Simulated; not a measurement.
# Ir8Mg4, PBEsol: a self-consistent calculation at fixed positions

Program: an electronic-structure code (development build), plane waves with its own PAW datasets. The cell is strained, with displaced atoms. It was generated, and needn't be a real material.

## Input

Lengths are in Å, energies in eV and positions fractional. Keys for the starting density, mixing and convergence are left out.

```yaml
crystal:
  lattice:
    - [5.180852, 0.089283, 0.106556]
    - [-2.513105, 4.265575, 0.033622]
    - [0.172853, 0.162774, 8.67215]
  atoms:
    - { symbol: Ir, position: [0.986593, 0.996257, 0.017493] }
    - { symbol: Ir, position: [0.98492, 0.985827, 0.512615] }
    - { symbol: Ir, position: [0.819944, 0.651755, 0.261423] }
    - { symbol: Ir, position: [0.158575, 0.815139, 0.75376] }
    - { symbol: Ir, position: [0.360048, 0.17982, 0.240304] }
    - { symbol: Ir, position: [0.196752, 0.36753, 0.75416] }
    - { symbol: Ir, position: [0.827105, 0.174074, 0.25511] }
    - { symbol: Ir, position: [0.679356, 0.843594, 0.755405] }
    - { symbol: Mg, position: [0.35565, 0.666031, 0.064236] }
    - { symbol: Mg, position: [0.665466, 0.354737, 0.557833] }
    - { symbol: Mg, position: [0.33148, 0.627695, 0.421635] }
    - { symbol: Mg, position: [0.670908, 0.346135, 0.932091] }
kpoints:
  mp_grid: { grid: [4, 4, 2], shift: [0.5, 0.0, 0.5] }
magnetization:
  spin_polarized: false
scf:
  occupations: { method: cold, width: 0.0856 }
  lower_state_search: "off"
hamiltonian:
  pseudopotentials: { kind: paw }
  xc: pbesol
basis:
  ecutwfc: 420
```

## Result

- Free energy: -102041.9568 eV per cell, -8503.4964 eV per atom (its zero depends on the PAW datasets)
- Energy extrapolated to zero smearing: -102041.9592 eV per cell
- Valence electrons: 176
- k-points at the start of the run: 16
- Spin: not polarised

Electrons near each atom are the smooth valence density's integral over a sphere (radii in Å: Ir 1.40, Mg 1.40). The spheres may overlap, only waves up to 11 Å⁻¹ are summed, and the values aren't ionic charges.

| Atom | Electrons |
|---|---|
| Ir 1 | 16.14 |
| Ir 2 | 16.13 |
| Ir 3 | 16.45 |
| Ir 4 | 16.33 |
| Ir 5 | 16.31 |
| Ir 6 | 16.34 |
| Ir 7 | 16.40 |
| Ir 8 | 16.31 |
| Mg 9 | 9.04 |
| Mg 10 | 9.04 |
| Mg 11 | 9.03 |
| Mg 12 | 9.02 |

Long-wave Fourier components of the smooth valence density, as its integral over the cell times exp(-iG·r), in electrons:

| h k l | d, Å | Re | Im |
|---|---|---|---|
| 0 0 1 | 8.662 | 0.73 | -1.34 |
| 1 0 0 | 4.504 | 18.2 | 4.90 |
| 1 -1 0 | 4.371 | 24.1 | 0.74 |
| 0 0 2 | 4.331 | -30.3 | 0.06 |
| 0 1 0 | 4.306 | 13.9 | 1.63 |
| 1 0 1 | 4.088 | 10.9 | 1.01 |
| 1 -1 1 | 3.925 | -11.6 | 1.83 |
| 0 1 1 | 3.915 | -11.7 | -0.40 |
| 1 0 -1 | 3.910 | -13.9 | -4.44 |
| 1 -1 -1 | 3.880 | 9.60 | 0.90 |
| 0 1 -1 | 3.799 | 16.1 | -0.13 |
| 1 0 2 | 3.210 | 1.49 | -0.06 |
| 0 1 2 | 3.113 | 1.62 | -6.64 |
| 1 -1 2 | 3.098 | 3.74 | -3.88 |

This state isn't known to be the ground state.
